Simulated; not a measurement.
# La2Rb2F4, PBE: a self-consistent calculation at fixed positions

Program: an electronic-structure code (development build), plane waves with its own PAW datasets. The cell is disordered. It was generated, and needn't be a real material.

## Input

Lengths are in Å, energies in eV and positions fractional. Keys for the starting density, mixing and convergence are left out.

```yaml
crystal:
  lattice:
    - [5.237984, -1.231789, -0.091352]
    - [0.1983, 5.866209, 0.497906]
    - [-1.122614, -0.07052, 5.912168]
  atoms:
    - { symbol: La, position: [0.276777, 0.431437, 0.490509] }
    - { symbol: La, position: [0.663541, 0.166474, 0.281659] }
    - { symbol: Rb, position: [0.35968, 0.925998, 0.769158] }
    - { symbol: Rb, position: [0.892415, 0.725772, 0.105722] }
    - { symbol: F, position: [0.933393, 0.169212, 0.674587] }
    - { symbol: F, position: [0.030982, 0.191917, 0.94998] }
    - { symbol: F, position: [0.19102, 0.445007, 0.048125] }
    - { symbol: F, position: [0.696574, 0.737455, 0.592832] }
kpoints:
  mp_grid: { grid: [4, 3, 3], shift: [0.0, 0.0, 0.5] }
magnetization:
  spin_polarized: false
scf:
  occupations: { method: fermi_dirac }
  lower_state_search: "off"
hamiltonian:
  pseudopotentials: { kind: paw }
  xc: pbe
basis:
  ecutwfc: 420
```

## Result

- Free energy: -22264.7595 eV per cell, -2783.0949 eV per atom (its zero depends on the PAW datasets)
- Energy extrapolated to zero smearing: -22264.6439 eV per cell
- Valence electrons: 68
- k-points at the start of the run: 19
- Spin: not polarised

Electrons near each atom are the smooth valence density's integral over a sphere (radii in Å: La 1.40, Rb 1.40, F 0.96). The spheres may overlap, only waves up to 11 Å⁻¹ are summed, and the values aren't ionic charges.

| Atom | Electrons |
|---|---|
| La 1 | 8.28 |
| La 2 | 8.30 |
| Rb 3 | 7.53 |
| Rb 4 | 7.53 |
| F 5 | 6.71 |
| F 6 | 6.75 |
| F 7 | 6.69 |
| F 8 | 6.65 |

Long-wave Fourier components of the smooth valence density, as its integral over the cell times exp(-iG·r), in electrons:

| h k l | d, Å | Re | Im |
|---|---|---|---|
| 0 0 1 | 5.900 | 0.57 | 3.72 |
| 0 1 0 | 5.774 | 0.83 | -7.82 |
| 1 0 0 | 5.184 | 8.54 | -0.50 |
| 1 0 -1 | 4.314 | 7.46 | -7.29 |
| 1 -1 0 | 4.277 | 4.55 | 17.0 |
| 0 1 1 | 4.185 | -1.40 | 6.16 |
| 0 1 -1 | 4.070 | 2.34 | -9.48 |
| 1 -1 -1 | 3.792 | 3.79 | -5.23 |
| 1 0 1 | 3.577 | 14.0 | -3.99 |
| 1 1 0 | 3.541 | -7.24 | 0.49 |
| 1 -1 1 | 3.207 | -8.49 | 2.79 |
| 1 1 -1 | 3.196 | -19.7 | -2.49 |
| 0 0 2 | 2.950 | 5.40 | -10.3 |
| 1 1 1 | 2.898 | 13.8 | 1.17 |

This state isn't known to be the ground state.
